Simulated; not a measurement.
# RhCl4I4Rb7, PBE: a self-consistent calculation at fixed positions

Program: an electronic-structure code (development build), plane waves with its own PAW datasets. The system is an isolated atom, molecule or cluster in a periodic box.

## Input

Lengths are in Å, energies in eV and positions fractional. Keys for the starting density, mixing and convergence are left out.

```yaml
crystal:
  lattice:
    - [13.729687, 0.0, 0.0]
    - [0.0, 14.303653, 0.0]
    - [0.0, 0.0, 21.363589]
  atoms:
    - { symbol: Rh, position: [0.581387641, 0.409164173, 0.468589824] }
    - { symbol: Cl, position: [0.706778813, 0.494127282, 0.476829923] }
    - { symbol: Cl, position: [0.684241393, 0.281455039, 0.43754077] }
    - { symbol: Cl, position: [0.487596509, 0.534193629, 0.496949918] }
    - { symbol: Cl, position: [0.450444502, 0.317647645, 0.447491113] }
    - { symbol: I, position: [0.581781752, 0.48136623, 0.330253833] }
    - { symbol: I, position: [0.578697165, 0.539290189, 0.213997773] }
    - { symbol: I, position: [0.579161629, 0.347805457, 0.594300621] }
    - { symbol: I, position: [0.58173615, 0.29346179, 0.710940445] }
    - { symbol: Rb, position: [0.299819804, 0.409379581, 0.563702441] }
    - { symbol: Rb, position: [0.293221187, 0.50366082, 0.376387098] }
    - { symbol: Rb, position: [0.305648377, 0.582607735, 0.188443765] }
    - { symbol: Rb, position: [0.296764265, 0.310864423, 0.755356438] }
    - { symbol: Rb, position: [0.63077944, 0.631794598, 0.614543356] }
    - { symbol: Rb, position: [0.635883982, 0.718544961, 0.419995797] }
    - { symbol: Rb, position: [0.625373271, 0.532518012, 0.811556235] }
kpoints:
  mp_grid: { grid: [1, 1, 1], shift: [0.0, 0.0, 0.0] }
magnetization:
  spin_polarized: false
scf:
  occupations: { method: fermi_dirac, width: 0.031 }
  lower_state_search: "off"
hamiltonian:
  pseudopotentials: { kind: paw }
  xc: pbe
basis:
  ecutwfc: 420
```

## Result

- Free energy: -63650.3284 eV per cell, -3978.1455 eV per atom (its zero depends on the PAW datasets)
- Energy extrapolated to zero smearing: -63650.3045 eV per cell
- Valence electrons: 176
- k-points at the start of the run: 1
- Spin: not polarised

Electrons near each atom are the smooth valence density's integral over a sphere (radii in Å: Rh 1.40, Cl 1.28, I 1.40, Rb 1.40). The spheres may overlap, only waves up to 11 Å⁻¹ are summed, and the values aren't ionic charges.

| Atom | Electrons |
|---|---|
| Rh 1 | 16.56 |
| Cl 2 | 6.39 |
| Cl 3 | 6.17 |
| Cl 4 | 6.27 |
| Cl 5 | 6.26 |
| I 6 | 15.09 |
| I 7 | 15.14 |
| I 8 | 15.13 |
| I 9 | 15.15 |
| Rb 10 | 7.43 |
| Rb 11 | 7.42 |
| Rb 12 | 7.42 |
| Rb 13 | 7.42 |
| Rb 14 | 7.42 |
| Rb 15 | 7.42 |
| Rb 16 | 7.42 |

Long-wave Fourier components of the smooth valence density, as its integral over the cell times exp(-iG·r), in electrons:

| h k l | d, Å | Re | Im |
|---|---|---|---|
| 0 0 1 | 21.364 | -87.6 | -7.34 |
| 0 1 0 | 14.304 | -120 | -40.5 |
| 1 0 0 | 13.730 | -118 | 37.1 |
| 0 1 1 | 11.886 | 86.6 | 52.7 |
| 0 1 -1 | 11.886 | 26.0 | 9.22 |
| 1 0 1 | 11.550 | 58.4 | -21.1 |
| 1 0 -1 | 11.550 | 61.5 | -31.5 |
| 0 0 2 | 10.682 | -2.03 | 2.86 |
| 1 1 0 | 9.905 | 84.6 | 7.92 |
| 1 -1 0 | 9.905 | 77.6 | -52.0 |
| 1 1 1 | 8.986 | -60.4 | -30.7 |
| 1 1 -1 | 8.986 | -23.1 | 9.03 |
| 1 -1 1 | 8.986 | -13.5 | 23.0 |
| 1 -1 -1 | 8.986 | -55.0 | 47.1 |

This state isn't known to be the ground state.
